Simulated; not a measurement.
# Sr3As3Na3, PBE with spin-orbit coupling: a self-consistent calculation at fixed positions

Program: an electronic-structure code (development build), plane waves with its own PAW datasets. The cell is strained, with displaced atoms. It was generated, and needn't be a real material.

## Input

Lengths are in Å, energies in eV and positions fractional. Keys for the starting density, mixing and convergence are left out.

```yaml
crystal:
  lattice:
    - [3.842133, 6.64555, -0.008156]
    - [-3.852284, 6.651411, 0.032207]
    - [-0.023639, 0.008132, 4.544844]
  atoms:
    - { symbol: Sr, position: [0.616956, 0.42478, 0.461139] }
    - { symbol: Sr, position: [0.402484, 0.017863, 0.546687] }
    - { symbol: Sr, position: [0.02906, 0.562687, 0.444717] }
    - { symbol: As, position: [0.984323, 0.948885, 0.548884] }
    - { symbol: As, position: [0.354605, 0.35097, 0.05839] }
    - { symbol: As, position: [0.671538, 0.688249, 0.977538] }
    - { symbol: Na, position: [0.275611, 0.759895, 0.977835] }
    - { symbol: Na, position: [0.783352, 0.985273, 0.998749] }
    - { symbol: Na, position: [0.0359, 0.281525, 0.943063] }
kpoints:
  mp_grid: { grid: [3, 3, 4], shift: [0.5, 0.0, 0.0] }
magnetization:
  noncollinear: true
  spin_orbit: true
scf:
  occupations: { method: fermi_dirac, width: 0.06 }
hamiltonian:
  pseudopotentials: { kind: paw_fr }
  xc: pbe
basis:
  ecutwfc: 420
```

## Result

- Free energy: -29668.4939 eV per cell, -3296.4993 eV per atom (its zero depends on the PAW datasets)
- Energy extrapolated to zero smearing: -29668.4939 eV per cell
- Valence electrons: 102
- k-points at the start of the run: 19
- Spin: spinor wavefunctions, with every site's spin moment under 0.01 μB

Electrons near each atom are the smooth valence density's integral over a sphere (radii in Å: Sr 1.40, As 1.40, Na 1.40). The spheres may overlap, only waves up to 11 Å⁻¹ are summed, and the values aren't ionic charges.

| Atom | Electrons |
|---|---|
| Sr 1 | 8.05 |
| Sr 2 | 8.03 |
| Sr 3 | 8.15 |
| As 4 | 14.08 |
| As 5 | 14.15 |
| As 6 | 14.12 |
| Na 7 | 8.43 |
| Na 8 | 8.50 |
| Na 9 | 8.39 |

Long-wave Fourier components of the smooth valence density, as the integral over the cell of the density times exp(-iG·r), in electrons:

| h k l | d, Å | Re | Im |
|---|---|---|---|
| 0 1 0 | 6.664 | 0.09 | 5.52 |
| 1 0 0 | 6.655 | 2.50 | 0.01 |
| 1 1 0 | 6.648 | -0.47 | 5.64 |
| 0 0 1 | 4.545 | 15.4 | 2.84 |
| 1 -1 0 | 3.847 | 21.9 | 2.55 |
| 1 2 0 | 3.843 | 19.4 | 10.5 |
| 2 1 0 | 3.838 | 13.8 | 3.39 |
| 0 1 1 | 3.774 | -14.7 | 10.3 |
| 1 0 -1 | 3.766 | -10.7 | -5.93 |
| 1 1 1 | 3.758 | -3.50 | -0.26 |
| 1 1 -1 | 3.746 | -19.1 | -4.48 |
| 1 0 1 | 3.740 | -14.8 | 4.64 |
| 0 1 -1 | 3.736 | -6.16 | -8.83 |
| 0 2 0 | 3.332 | 3.04 | 13.4 |

This state isn't known to be the ground state.
